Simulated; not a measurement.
# TeO2Au2, PBE: a self-consistent calculation at fixed positions

Program: an electronic-structure code (development build), plane waves with its own PAW datasets. The cell is a known structure type with other elements put in, at an estimated volume. It was generated, and needn't be a real material.

## Input

Lengths are in Å, energies in eV and positions fractional. Keys for the starting density, mixing and convergence are left out.

```yaml
crystal:
  lattice:
    - [0.0, 3.630212, 0.0]
    - [3.630212, 0.0, 0.0]
    - [1.815106, 1.815106, -5.743088]
  atoms:
    - { symbol: Te, position: [0.0, 0.0, 0.0] }
    - { symbol: O, position: [0.25, 0.75, 0.5] }
    - { symbol: O, position: [0.75, 0.25, 0.5] }
    - { symbol: Au, position: [0.33969, 0.33969, 0.32062] }
    - { symbol: Au, position: [0.66031, 0.66031, 0.67938] }
kpoints:
  mp_grid: { grid: [5, 5, 3], shift: [0.5, 0.5, 0.0] }
magnetization:
  spin_polarized: false
scf:
  occupations: { method: gaussian, width: 0.0554 }
  lower_state_search: "off"
hamiltonian:
  pseudopotentials: { kind: paw }
  xc: pbe
basis:
  ecutwfc: 420
```

## Result

- Free energy: -34405.0424 eV per cell, -6881.0085 eV per atom (its zero depends on the PAW datasets)
- Energy extrapolated to zero smearing: -34405.0389 eV per cell
- Valence electrons: 66
- k-points at the start of the run: 24
- Spin: not polarised

Electrons near each atom are the smooth valence density's integral over a sphere (radii in Å: Te 1.40, O 0.95, Au 1.40). The spheres may overlap, only waves up to 11 Å⁻¹ are summed, and the values aren't ionic charges.

| Atom | Electrons |
|---|---|
| Te 1 | 13.91 |
| O 2 | 5.67 |
| O 3 | 5.67 |
| Au 4 | 18.05 |
| Au 5 | 18.05 |

Long-wave Fourier components of the smooth valence density, as its integral over the cell times exp(-iG·r), in electrons:

| h k l | d, Å | Re | Im |
|---|---|---|---|
| 0 0 1 | 5.743 | -11.6 | 0.00 |
| 0 1 0 | 3.461 | -3.50 | 0.00 |
| 0 1 1 | 3.461 | -3.50 | 0.00 |
| 1 0 0 | 3.461 | -3.50 | 0.00 |
| 1 0 1 | 3.461 | -3.50 | 0.00 |
| 0 0 2 | 2.872 | 3.18 | 0.00 |
| 0 1 2 | 2.634 | 28.6 | 0.00 |
| 0 1 -1 | 2.634 | 28.6 | 0.00 |
| 1 0 2 | 2.634 | 28.6 | 0.00 |
| 1 0 -1 | 2.634 | 28.6 | 0.00 |
| 1 1 1 | 2.567 | 20.2 | 0.00 |
| 1 -1 0 | 2.567 | 20.3 | 0.00 |
| 1 1 0 | 2.344 | 6.78 | 0.00 |
| 1 1 2 | 2.344 | 6.79 | 0.00 |

This state isn't known to be the ground state.
